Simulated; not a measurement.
# Ir2Rh2As2, r2SCANh: a self-consistent calculation at fixed positions

Program: an electronic-structure code (development build), plane waves with its own PAW datasets. The cell is a known structure type with other elements put in, then strained and with its atoms displaced. It was generated, and needn't be a real material.

## Input

Lengths are in Å, energies in eV and positions fractional. Keys for the starting density, mixing and convergence are left out.

```yaml
crystal:
  lattice:
    - [3.639701, 3.9e-05, -0.001071]
    - [3.9e-05, 3.640404, 0.000771]
    - [-0.001857, 0.001337, 6.328386]
  atoms:
    - { symbol: Ir, position: [0.771288, 0.255732, 0.998411], spin: 1.0 }
    - { symbol: Ir, position: [0.238595, 0.723612, 0.018431], spin: 1.0 }
    - { symbol: Rh, position: [0.235084, 0.244157, 0.357983], spin: 1.0 }
    - { symbol: Rh, position: [0.777026, 0.731849, 0.647698], spin: 1.0 }
    - { symbol: As, position: [0.272856, 0.293337, 0.75489] }
    - { symbol: As, position: [0.747335, 0.722405, 0.257745] }
kpoints:
  mp_grid: { grid: [3, 3, 2], shift: [0, 0, 0] }
magnetization:
  spin_polarized: true
scf:
  occupations: { method: gaussian, width: 0.0329 }
hamiltonian:
  pseudopotentials: { kind: paw }
  xc: r2scanh
basis:
  ecutwfc: 500
```

## Result

The hybrid ran on the mesh above. Its free energy and density were then corrected to a 5×5×3 mesh, by adding the change that an r2SCAN run showed between the two meshes.

- Free energy: -46451.4180 eV per cell, -7741.9030 eV per atom (its zero depends on the PAW datasets)
- Valence electrons: 98
- k-points at the start of the run: 10
- Spin: collinear, with every site's spin moment under 0.01 μB

Electrons near each atom are the smooth valence density's integral over a sphere (radii in Å: Ir 1.40, Rh 1.40, As 1.40). The spheres may overlap, only waves up to 11 Å⁻¹ are summed, and the values aren't ionic charges.

| Atom | Electrons |
|---|---|
| Ir 1 | 16.78 |
| Ir 2 | 16.83 |
| Rh 3 | 16.39 |
| Rh 4 | 16.39 |
| As 5 | 14.92 |
| As 6 | 14.93 |

Long-wave Fourier components of the smooth valence density, as its integral over the cell times exp(-iG·r), in electrons:

| h k l | d, Å | Re | Im |
|---|---|---|---|
| 0 0 1 | 6.328 | 10.9 | -1.23 |
| 0 1 0 | 3.640 | -8.31 | 0.01 |
| 1 0 0 | 3.640 | 3.89 | -0.09 |
| 0 0 2 | 3.164 | -5.41 | -0.37 |
| 0 1 1 | 3.156 | 2.20 | -2.81 |
| 1 0 -1 | 3.156 | -1.38 | 0.24 |
| 0 1 -1 | 3.155 | -5.39 | 1.50 |
| 1 0 1 | 3.154 | 2.01 | -1.12 |
| 1 1 0 | 2.574 | -19.0 | 1.80 |
| 1 -1 0 | 2.574 | 19.2 | -0.70 |
| 0 1 2 | 2.389 | 20.6 | 0.23 |
| 1 0 -2 | 2.389 | -11.9 | 0.33 |
| 0 1 -2 | 2.388 | -15.7 | -2.31 |
| 1 0 2 | 2.387 | 16.6 | -1.26 |

This state isn't known to be the ground state.
